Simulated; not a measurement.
# GeAg2S4Ba, a composed functional: a self-consistent calculation at fixed positions

Program: an electronic-structure code (development build), plane waves with its own PAW datasets. The cell is strained, with displaced atoms. It was generated, and needn't be a real material. It carries a charge of -1 e.

## Input

Lengths are in Å, energies in eV and positions fractional. Keys for the starting density, mixing and convergence are left out.

```yaml
crystal:
  lattice:
    - [-3.384452, 3.433175, 4.036346]
    - [3.358617, -3.369817, 3.960381]
    - [3.420362, 3.405727, -3.982385]
  atoms:
    - { symbol: Ge, position: [0.53149, 0.569103, 0.018128] }
    - { symbol: Ag, position: [0.805583, 0.335863, 0.593115] }
    - { symbol: Ag, position: [0.212876, 0.728132, 0.448276] }
    - { symbol: S, position: [0.523569, 0.51643, 0.361575] }
    - { symbol: S, position: [0.518022, 0.847709, 0.035035] }
    - { symbol: S, position: [0.166349, 0.140574, 0.646723] }
    - { symbol: S, position: [0.844269, 0.40717, 0.951687] }
    - { symbol: Ba, position: [0.98397, 0.937081, 0.959712] }
kpoints:
  mp_grid: { grid: [2, 2, 3], shift: [0, 0, 0] }
magnetization:
  spin_polarized: false
scf:
  occupations: { method: fermi_dirac }
hamiltonian:
  pseudopotentials: { kind: paw }
  xc:
    exchange: pbe
    correlation: pbe
    exx: { coeff: 0.135, omega: 0.245 }
total_charge: -1
basis:
  ecutwfc: 420
```

## Result

The hybrid ran on the mesh above. Its free energy and density were then corrected to a 4×4×4 mesh, by adding the change that a PBE run showed between the two meshes.

- Free energy: -29032.2779 eV per cell, -3629.0347 eV per atom (its zero depends on the PAW datasets)
- Valence electrons: 87
- k-points at the start of the run: 8
- Spin: not polarised

Electrons near each atom are the smooth valence density's integral over a sphere (radii in Å: Ge 1.40, Ag 1.40, S 1.32, Ba 1.40). The spheres may overlap, only waves up to 11 Å⁻¹ are summed, and the values aren't ionic charges.

| Atom | Electrons |
|---|---|
| Ge 1 | 13.99 |
| Ag 2 | 18.52 |
| Ag 3 | 18.08 |
| S 4 | 5.42 |
| S 5 | 6.24 |
| S 6 | 5.37 |
| S 7 | 5.86 |
| Ba 8 | 7.41 |

Long-wave Fourier components of the smooth valence density, as the integral over the cell of the density times exp(-iG·r), in electrons:

| h k l | d, Å | Re | Im |
|---|---|---|---|
| 1 0 0 | 5.238 | 0.00 | 3.48 |
| 1 0 -1 | 5.188 | -3.28 | -0.53 |
| 0 1 -1 | 5.157 | -13.4 | 3.83 |
| 0 1 0 | 5.154 | -18.3 | 7.83 |
| 0 0 1 | 4.840 | -7.88 | 4.53 |
| 1 -1 0 | 4.789 | -11.6 | -2.38 |
| 1 1 -1 | 3.998 | -21.3 | -0.68 |
| 1 -1 1 | 3.419 | 32.6 | 2.92 |
| 1 -1 -1 | 3.389 | 26.6 | 10.3 |
| 2 0 -1 | 3.093 | 39.0 | 5.40 |
| 1 1 0 | 3.092 | 30.9 | -17.6 |
| 1 1 -2 | 3.072 | 36.4 | -11.6 |
| 0 2 -1 | 3.045 | 31.1 | -2.73 |
| 1 0 1 | 2.873 | -21.2 | 14.2 |

This state isn't known to be the ground state.
